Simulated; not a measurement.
# YbS2Rb, a composed functional: a self-consistent calculation at fixed positions

Program: an electronic-structure code (development build), plane waves with its own PAW datasets. The cell is a known structure type with other elements put in, at an estimated volume. It was generated, and needn't be a real material.

## Input

Lengths are in Å, energies in eV and positions fractional. Keys for the starting density, mixing and convergence are left out.

```yaml
crystal:
  lattice:
    - [2.08329936, 3.60837997, 0.0]
    - [-2.08329936, 3.60837997, 0.0]
    - [-2.08329936, 1.20278961, 7.58147111]
  atoms:
    - { symbol: Yb, position: [0.5, 0.0, 0.5] }
    - { symbol: S, position: [0.2327, 0.5346, 0.6981] }
    - { symbol: S, position: [0.7673, 0.4654, 0.3019] }
    - { symbol: Rb, position: [0.0, 0.0, 0.0] }
kpoints:
  mp_grid: { grid: [5, 5, 3], shift: [0.0, 0.0, 0.0] }
magnetization:
  spin_polarized: false
scf:
  occupations: { method: cold, width: 0.1682 }
  lower_state_search: "off"
hamiltonian:
  pseudopotentials: { kind: paw }
  xc: { exchange: { b88: 0.3, rpw86: 0.7 }, correlation: pbe }
basis:
  ecutwfc: 420
```

## Result

- Free energy: -18982.9043 eV per cell, -4745.7261 eV per atom (its zero depends on the PAW datasets)
- Energy extrapolated to zero smearing: -18982.9675 eV per cell
- Valence electrons: 45
- k-points at the start of the run: 24
- Spin: not polarised

Electrons near each atom are the smooth valence density's integral over a sphere (radii in Å: Yb 1.40, S 1.32, Rb 1.40). The spheres may overlap, only waves up to 11 Å⁻¹ are summed, and the values aren't ionic charges.

| Atom | Electrons |
|---|---|
| Yb 1 | 21.90 |
| S 2 | 5.30 |
| S 3 | 5.30 |
| Rb 4 | 7.48 |

Long-wave Fourier components of the smooth valence density, as the integral over the cell of the density times exp(-iG·r), in electrons:

| h k l | d, Å | Re | Im |
|---|---|---|---|
| 0 0 1 | 7.582 | -17.9 | 0.00 |
| 0 0 2 | 3.791 | 17.8 | 0.00 |
| 0 1 1 | 3.564 | -12.0 | 0.00 |
| 1 0 0 | 3.564 | -12.0 | 0.00 |
| 1 1 0 | 3.564 | -12.0 | 0.00 |
| 0 1 0 | 3.439 | 16.0 | 0.00 |
| 1 0 -1 | 3.439 | 16.0 | 0.00 |
| 1 1 1 | 3.439 | 16.0 | 0.00 |
| 0 1 2 | 3.047 | 25.8 | 0.00 |
| 1 0 1 | 3.047 | 25.8 | 0.00 |
| 1 1 -1 | 3.047 | 25.8 | 0.00 |
| 0 1 -1 | 2.827 | -9.47 | 0.00 |
| 1 0 -2 | 2.827 | -9.47 | 0.00 |
| 1 1 2 | 2.827 | -9.47 | 0.00 |

This state isn't known to be the ground state.
